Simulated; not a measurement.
# S6Li4Si2B, PBE: a self-consistent calculation at fixed positions

Program: an electronic-structure code (development build), plane waves with its own PAW datasets. The cell is a crystal's, with a point defect. It was generated, and needn't be a real material.

## Input

Lengths are in Å, energies in eV and positions fractional. Keys for the starting density, mixing and convergence are left out.

```yaml
crystal:
  lattice:
    - [0.027705, 6.417024, 0.093742]
    - [5.643557, -3.184479, -0.102925]
    - [0.055994, -0.081231, -5.597747]
  atoms:
    - { symbol: S, position: [0.475588, 0.284543, 0.550499] }
    - { symbol: S, position: [0.533219, 0.71846, 0.053463] }
    - { symbol: S, position: [0.191733, 0.719785, 0.56106] }
    - { symbol: S, position: [0.829367, 0.29442, 0.055108] }
    - { symbol: S, position: [0.082547, 0.997306, 0.135022] }
    - { symbol: S, position: [0.882419, 0.975789, 0.643851] }
    - { symbol: Li, position: [0.482933, 0.318425, 0.009318] }
    - { symbol: Li, position: [0.536501, 0.689045, 0.502995] }
    - { symbol: Li, position: [0.152068, 0.668435, 0.998836] }
    - { symbol: Li, position: [0.821652, 0.304782, 0.513564] }
    - { symbol: Si, position: [0.176875, 0.001156, 0.449994] }
    - { symbol: Si, position: [0.837116, 0.993896, 0.969431] }
    - { symbol: B, position: [0.832948, 0.640472, 0.774526] }
kpoints:
  mp_grid: { grid: [3, 3, 3], shift: [0.0, 0.5, 0.5] }
magnetization:
  spin_polarized: false
scf:
  occupations: { method: fermi_dirac, width: 0.0125 }
  lower_state_search: "off"
hamiltonian:
  pseudopotentials: { kind: paw }
  xc: pbe
basis:
  ecutwfc: 420
```

## Result

- Free energy: -7659.9692 eV per cell, -589.2284 eV per atom (its zero depends on the PAW datasets)
- Energy extrapolated to zero smearing: -7659.9680 eV per cell
- Valence electrons: 59
- k-points at the start of the run: 14
- Spin: not polarised

Electrons near each atom are the smooth valence density's integral over a sphere (radii in Å: S 1.32, Li 1.40, Si 1.40, B 1.15). The spheres may overlap, only waves up to 11 Å⁻¹ are summed, and the values aren't ionic charges.

| Atom | Electrons |
|---|---|
| S 1 | 5.62 |
| S 2 | 5.63 |
| S 3 | 5.61 |
| S 4 | 5.57 |
| S 5 | 6.19 |
| S 6 | 5.98 |
| Li 7 | 2.88 |
| Li 8 | 3.06 |
| Li 9 | 3.09 |
| Li 10 | 2.98 |
| Si 11 | 5.14 |
| Si 12 | 5.65 |
| B 13 | 2.41 |

Long-wave Fourier components of the smooth valence density, as its integral over the cell times exp(-iG·r), in electrons:

| h k l | d, Å | Re | Im |
|---|---|---|---|
| 0 1 0 | 5.656 | 5.11 | 2.68 |
| 1 0 0 | 5.602 | 3.53 | 3.35 |
| 0 0 1 | 5.595 | 0.78 | 2.37 |
| 1 -1 0 | 5.559 | 3.48 | -2.15 |
| 0 1 1 | 4.018 | -2.73 | -1.07 |
| 1 -1 -1 | 4.015 | -0.12 | 4.32 |
| 1 0 -1 | 3.990 | 4.73 | 3.45 |
| 0 1 -1 | 3.938 | 1.49 | 1.45 |
| 1 0 1 | 3.928 | -1.36 | 4.62 |
| 1 -1 1 | 3.876 | 0.97 | 4.35 |
| 1 1 0 | 3.264 | 12.3 | 0.35 |
| 1 -2 0 | 3.238 | 13.7 | -0.09 |
| 2 -1 0 | 3.207 | -9.28 | 0.70 |
| 1 -2 -1 | 2.842 | 5.30 | 0.34 |

This state isn't known to be the ground state.
